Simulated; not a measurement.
# F4S4Hg6, PBE: a self-consistent calculation at fixed positions

Program: an electronic-structure code (development build), plane waves with its own PAW datasets. The cell is strained, with displaced atoms. It was generated, and needn't be a real material.

## Input

Lengths are in Å, energies in eV and positions fractional. Keys for the starting density, mixing and convergence are left out.

```yaml
crystal:
  lattice:
    - [-4.015532, 4.249253, 4.190746]
    - [4.142716, -4.066408, 4.135084]
    - [4.075352, 4.126228, -4.0079]
  atoms:
    - { symbol: F, position: [0.076245, 0.07202, 0.075828] }
    - { symbol: F, position: [0.505277, 0.995968, 0.400185] }
    - { symbol: F, position: [0.426028, 0.508331, 0.001408] }
    - { symbol: F, position: [0.0197, 0.426858, 0.48817] }
    - { symbol: S, position: [0.56596, 0.567632, 0.552699] }
    - { symbol: S, position: [0.485846, 0.98937, 0.910208] }
    - { symbol: S, position: [0.916956, 0.491026, 0.979559] }
    - { symbol: S, position: [0.997131, 0.918397, 0.517182] }
    - { symbol: Hg, position: [0.270064, 0.595376, 0.366571] }
    - { symbol: Hg, position: [0.729626, 0.911609, 0.149808] }
    - { symbol: Hg, position: [0.30897, 0.227608, 0.600791] }
    - { symbol: Hg, position: [0.199166, 0.771453, 0.914455] }
    - { symbol: Hg, position: [0.580328, 0.33522, 0.247924] }
    - { symbol: Hg, position: [0.894666, 0.144465, 0.720012] }
kpoints:
  mp_grid: { grid: [3, 3, 3], shift: [0.5, 0.0, 0.5] }
magnetization:
  spin_polarized: false
scf:
  occupations: { method: methfessel_paxton, width: 0.2127 }
  lower_state_search: "off"
hamiltonian:
  pseudopotentials: { kind: paw }
  xc: pbe
basis:
  ecutwfc: 420
```

## Result

- Free energy: -89720.0457 eV per cell, -6408.5747 eV per atom (its zero depends on the PAW datasets)
- Energy extrapolated to zero smearing: -89720.0457 eV per cell
- Valence electrons: 172
- k-points at the start of the run: 14
- Spin: not polarised

Electrons near each atom are the smooth valence density's integral over a sphere (radii in Å: F 0.96, S 1.32, Hg 1.40). The spheres may overlap, only waves up to 11 Å⁻¹ are summed, and the values aren't ionic charges.

| Atom | Electrons |
|---|---|
| F 1 | 6.60 |
| F 2 | 6.61 |
| F 3 | 6.61 |
| F 4 | 6.62 |
| S 5 | 5.46 |
| S 6 | 5.57 |
| S 7 | 5.17 |
| S 8 | 5.44 |
| Hg 9 | 18.55 |
| Hg 10 | 18.44 |
| Hg 11 | 18.48 |
| Hg 12 | 18.64 |
| Hg 13 | 18.55 |
| Hg 14 | 18.62 |

Long-wave Fourier components of the smooth valence density, as its integral over the cell times exp(-iG·r), in electrons:

| h k l | d, Å | Re | Im |
|---|---|---|---|
| 1 0 0 | 6.032 | -7.00 | -16.4 |
| 0 1 0 | 5.935 | 6.82 | -10.7 |
| 0 0 1 | 5.902 | -3.38 | -10.4 |
| 1 -1 0 | 5.824 | -0.42 | 17.8 |
| 0 1 -1 | 5.775 | 2.61 | 10.7 |
| 1 0 -1 | 5.758 | -10.1 | -15.3 |
| 1 -1 1 | 4.184 | -6.91 | -3.82 |
| 1 1 -1 | 4.159 | -7.28 | -3.68 |
| 1 -1 -1 | 4.107 | -6.30 | -5.20 |
| 1 0 1 | 3.487 | 15.6 | 34.2 |
| 1 1 0 | 3.486 | 22.5 | 23.1 |
| 0 1 1 | 3.446 | 21.2 | 33.1 |
| 2 -1 0 | 3.419 | -17.9 | 25.9 |
| 2 0 -1 | 3.398 | 22.8 | -16.4 |

This state isn't known to be the ground state.
